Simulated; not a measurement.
# CoPtF6, PBE +U: a self-consistent calculation at fixed positions

Program: an electronic-structure code (development build), plane waves with its own PAW datasets. The cell is a crystal's, with a point defect. It was generated, and needn't be a real material.

## Input

Lengths are in Å, energies in eV and positions fractional. Keys for the starting density, mixing and convergence are left out.

```yaml
crystal:
  lattice:
    - [4.987766, 0.087297, -0.111381]
    - [-2.418282, 4.192755, 0.07483]
    - [-0.152946, -2.803918, 4.52175]
  atoms:
    - { symbol: Co, position: [0.988222, 0.96546, 0.026731] }
    - { symbol: Pt, position: [0.486671, 0.999752, 0.472031] }
    - { symbol: F, position: [0.23142, 0.842891, 0.740052] }
    - { symbol: F, position: [0.927183, 0.063518, 0.721646] }
    - { symbol: F, position: [0.608445, 0.52435, 0.74476] }
    - { symbol: F, position: [0.721113, 0.102494, 0.204074] }
    - { symbol: F, position: [0.162935, 0.833143, 0.22677] }
    - { symbol: F, position: [0.369021, 0.482717, 0.214262] }
kpoints:
  mp_grid: { grid: [5, 5, 4], shift: [0.5, 0.5, 0.5] }
magnetization:
  spin_polarized: true
scf:
  occupations: { method: fermi_dirac, width: 0.0451 }
hamiltonian:
  pseudopotentials: { kind: paw }
  xc: pbe
  hubbard:
    projectors: all-electron-ortho-atomic
    sites:
      - { species: Co, l: d, u_eff: 3.17 }
      - { species: F, l: p, u_eff: 0.0 }
    v: [{ species: [Co, F], l: [d, p], v: 0.92, r_cut: 2.188 }]
basis:
  ecutwfc: 420
```

## Result

- Free energy: -22489.7869 eV per cell, -2811.2234 eV per atom (its zero depends on the PAW datasets)
- Energy extrapolated to zero smearing: -22489.7869 eV per cell
- Valence electrons: 77
- k-points at the start of the run: 50
- Spin: collinear
- Total spin moment of the cell: about 3.0 μB

Electrons near each atom are the smooth valence density's integral over a sphere (radii in Å: Co 1.39, Pt 1.40, F 0.96). The spheres may overlap, only waves up to 11 Å⁻¹ are summed, and the values aren't ionic charges. The spin moments are the program's own, from other spheres that don't overlap.

| Atom | Electrons | Spin moment, μB |
|---|---|---|
| Co 1 | 17.36 | 2.39 |
| Pt 2 | 18.02 | 0.03 |
| F 3 | 6.66 | 0.02 |
| F 4 | 6.68 | 0.06 |
| F 5 | 6.72 | 0.06 |
| F 6 | 6.73 | 0.04 |
| F 7 | 7.16 | 0.04 |
| F 8 | 6.71 | 0.03 |

Long-wave Fourier components of the smooth valence density, as the integral over the cell of the density times exp(-iG·r), in electrons:

| h k l | d, Å | Re | Im |
|---|---|---|---|
| 0 0 1 | 4.531 | 2.93 | -4.24 |
| 1 0 0 | 4.113 | 0.20 | -3.26 |
| 1 -1 0 | 4.088 | 2.61 | -2.55 |
| 0 1 -1 | 4.031 | 2.21 | 5.90 |
| 1 0 -1 | 3.730 | 27.9 | -1.52 |
| 0 1 0 | 3.610 | 29.8 | 7.30 |
| 1 -1 1 | 3.522 | 27.8 | 6.73 |
| 1 -1 -1 | 2.707 | 16.0 | -5.98 |
| 1 0 1 | 2.637 | 15.8 | 3.80 |
| 0 1 -2 | 2.637 | 15.9 | 1.07 |
| 1 1 -1 | 2.494 | 6.09 | 3.88 |
| 2 -1 0 | 2.491 | 8.32 | 4.11 |
| 1 -2 1 | 2.419 | 5.20 | 0.68 |
| 1 0 -2 | 2.344 | 2.19 | 9.44 |

This state isn't known to be the ground state.
